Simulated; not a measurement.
# Ca2Zn2In2, a composed functional: a self-consistent calculation at fixed positions

Program: an electronic-structure code (development build), plane waves with its own PAW datasets. The cell is a known structure type with other elements put in, then strained and with its atoms displaced. It was generated, and needn't be a real material.

## Input

Lengths are in Å, energies in eV and positions fractional. Keys for the starting density, mixing and convergence are left out.

```yaml
crystal:
  lattice:
    - [4.576673, 0.003993, -0.016747]
    - [-2.284878, 3.891566, 0.006644]
    - [-0.027442, -0.003272, 7.377211]
  atoms:
    - { symbol: Ca, position: [0.039855, 0.020871, 0.239569] }
    - { symbol: Ca, position: [0.023473, 0.030474, 0.742204] }
    - { symbol: Zn, position: [0.344284, 0.681195, 0.04246] }
    - { symbol: Zn, position: [0.707011, 0.384077, 0.552346] }
    - { symbol: In, position: [0.343892, 0.683024, 0.474788] }
    - { symbol: In, position: [0.719756, 0.398467, 0.969957] }
kpoints:
  mp_grid: { grid: [5, 5, 3], shift: [0.5, 0.5, 0.0] }
magnetization:
  spin_polarized: false
scf:
  occupations: { method: fermi_dirac, width: 0.1329 }
  lower_state_search: "off"
hamiltonian:
  pseudopotentials: { kind: paw }
  xc:
    exchange: { pbe: { weight: 1.0, kappa: 1.07, mu: 0.2723 } }
    correlation: { pbe: { weight: 1.0, beta: 0.0725 } }
basis:
  ecutwfc: 420
```

## Result

- Free energy: -21643.2818 eV per cell, -3607.2136 eV per atom (its zero depends on the PAW datasets)
- Energy extrapolated to zero smearing: -21643.1878 eV per cell
- Valence electrons: 70
- k-points at the start of the run: 38
- Spin: not polarised

Electrons near each atom are the smooth valence density's integral over a sphere (radii in Å: Ca 1.40, Zn 1.40, In 1.40). The spheres may overlap, only waves up to 11 Å⁻¹ are summed, and the values aren't ionic charges.

| Atom | Electrons |
|---|---|
| Ca 1 | 8.52 |
| Ca 2 | 8.53 |
| Zn 3 | 11.34 |
| Zn 4 | 11.33 |
| In 5 | 11.65 |
| In 6 | 11.68 |

Long-wave Fourier components of the smooth valence density, as its integral over the cell times exp(-iG·r), in electrons:

| h k l | d, Å | Re | Im |
|---|---|---|---|
| 0 0 1 | 7.377 | 0.29 | 1.03 |
| 1 0 0 | 3.949 | -1.48 | 0.00 |
| 1 -1 0 | 3.943 | -4.60 | -1.44 |
| 0 1 0 | 3.894 | -8.95 | 3.07 |
| 0 0 2 | 3.688 | 19.2 | -5.96 |
| 1 0 -1 | 3.491 | 8.79 | -1.56 |
| 1 -1 -1 | 3.486 | -6.09 | 0.46 |
| 1 0 1 | 3.471 | -7.57 | 0.70 |
| 1 -1 1 | 3.469 | 6.46 | 0.52 |
| 0 1 -1 | 3.445 | -7.10 | 3.06 |
| 0 1 1 | 3.442 | 6.25 | -0.89 |
| 1 0 -2 | 2.705 | -20.6 | 2.50 |
| 1 -1 -2 | 2.701 | -22.1 | -0.48 |
| 1 0 2 | 2.686 | -19.7 | 3.93 |

This state isn't known to be the ground state.
